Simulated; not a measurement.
# CoGa, PBE: a self-consistent calculation at fixed positions

Program: an electronic-structure code (development build), plane waves with its own PAW datasets. The cell is strained, with displaced atoms. It was generated, and needn't be a real material.

## Input

Lengths are in Å, energies in eV and positions fractional. Keys for the starting density, mixing and convergence are left out.

```yaml
crystal:
  lattice:
    - [2.934163, 0.010268, 0.068604]
    - [0.010268, 2.958134, 0.027618]
    - [0.068604, 0.027618, 2.932426]
  atoms:
    - { symbol: Co, position: [0.959427, 0.972502, 0.076128] }
    - { symbol: Ga, position: [0.509469, 0.480591, 0.485151] }
kpoints:
  mp_grid: { grid: [6, 6, 6], shift: [0.5, 0.5, 0.0] }
magnetization:
  spin_polarized: false
scf:
  occupations: { method: fermi_dirac }
  lower_state_search: "off"
hamiltonian:
  pseudopotentials: { kind: paw }
  xc: pbe
basis:
  ecutwfc: 420
```

## Result

- Free energy: -8909.3742 eV per cell, -4454.6871 eV per atom (its zero depends on the PAW datasets)
- Energy extrapolated to zero smearing: -8909.3534 eV per cell
- Valence electrons: 30
- k-points at the start of the run: 108
- Spin: not polarised

Electrons near each atom are the smooth valence density's integral over a sphere (radii in Å: Co 1.39, Ga 1.40). The spheres may overlap, only waves up to 11 Å⁻¹ are summed, and the values aren't ionic charges.

| Atom | Electrons |
|---|---|
| Co 1 | 16.90 |
| Ga 2 | 12.44 |

Long-wave Fourier components of the smooth valence density, as its integral over the cell times exp(-iG·r), in electrons:

| h k l | d, Å | Re | Im |
|---|---|---|---|
| 0 1 0 | 2.958 | 3.43 | 1.07 |
| 1 0 0 | 2.932 | 3.14 | 3.72 |
| 0 0 1 | 2.930 | 2.15 | -6.65 |
| 1 0 1 | 2.122 | 17.0 | -1.98 |
| 0 1 1 | 2.101 | 16.5 | -1.46 |
| 1 1 0 | 2.089 | 16.1 | 4.55 |
| 1 -1 0 | 2.076 | 16.8 | -0.47 |
| 0 1 -1 | 2.062 | 14.9 | 6.14 |
| 1 0 -1 | 2.026 | 14.0 | 5.39 |
| 1 1 1 | 1.739 | 2.30 | -1.38 |
| 1 -1 1 | 1.710 | 1.57 | -2.66 |
| 1 -1 -1 | 1.678 | 1.10 | 5.93 |
| 1 1 -1 | 1.665 | -0.98 | 6.50 |
| 0 2 0 | 1.479 | 11.7 | 3.64 |

This state isn't known to be the ground state.
